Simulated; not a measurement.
# BeAg3B, PBE: a self-consistent calculation at fixed positions

Program: an electronic-structure code (development build), plane waves with its own PAW datasets. The cell is a known structure type with other elements put in, then strained and with its atoms displaced. It was generated, and needn't be a real material.

## Input

Lengths are in Å, energies in eV and positions fractional. Keys for the starting density, mixing and convergence are left out.

```yaml
crystal:
  lattice:
    - [4.024438, -0.001472, 0.012828]
    - [-0.001472, 4.026189, 0.003121]
    - [0.012828, 0.003121, 4.027367]
  atoms:
    - { symbol: Be, position: [0.992624, 0.029122, 0.9683] }
    - { symbol: Ag, position: [0.964479, 0.485155, 0.482745] }
    - { symbol: Ag, position: [0.531288, 0.028655, 0.485098] }
    - { symbol: Ag, position: [0.497519, 0.50422, 0.015552] }
    - { symbol: B, position: [0.520721, 0.512636, 0.469345] }
kpoints:
  mp_grid: { grid: [5, 5, 5], shift: [0.5, 0.0, 0.5] }
magnetization:
  spin_polarized: false
scf:
  occupations: { method: methfessel_paxton, width: 0.0166 }
  lower_state_search: "off"
hamiltonian:
  pseudopotentials: { kind: paw }
  xc: pbe
basis:
  ecutwfc: 420
```

## Result

- Free energy: -23014.2937 eV per cell, -4602.8587 eV per atom (its zero depends on the PAW datasets)
- Energy extrapolated to zero smearing: -23014.2937 eV per cell
- Valence electrons: 62
- k-points at the start of the run: 63
- Spin: not polarised

Electrons near each atom are the smooth valence density's integral over a sphere (radii in Å: Be 1.31, Ag 1.40, B 1.15). The spheres may overlap, only waves up to 11 Å⁻¹ are summed, and the values aren't ionic charges.

| Atom | Electrons |
|---|---|
| Be 1 | 1.41 |
| Ag 2 | 18.71 |
| Ag 3 | 18.64 |
| Ag 4 | 18.64 |
| B 5 | 4.19 |

Long-wave Fourier components of the smooth valence density, as its integral over the cell times exp(-iG·r), in electrons:

| h k l | d, Å | Re | Im |
|---|---|---|---|
| 0 0 1 | 4.027 | -15.9 | -4.67 |
| 0 1 0 | 4.026 | -16.1 | -3.70 |
| 1 0 0 | 4.024 | -16.0 | 6.31 |
| 1 0 1 | 2.856 | -9.79 | -4.01 |
| 0 1 1 | 2.850 | -10.5 | 5.15 |
| 1 -1 0 | 2.847 | -10.3 | -0.83 |
| 1 1 0 | 2.845 | -8.97 | 0.20 |
| 0 1 -1 | 2.845 | -10.0 | 1.68 |
| 1 0 -1 | 2.838 | -10.8 | -6.73 |
| 1 1 1 | 2.330 | 27.9 | 0.25 |
| 1 -1 1 | 2.329 | 28.9 | 2.53 |
| 1 -1 -1 | 2.321 | 29.0 | 0.81 |
| 1 1 -1 | 2.318 | 27.8 | -1.24 |
| 0 0 2 | 2.014 | 25.1 | 1.94 |

This state isn't known to be the ground state.
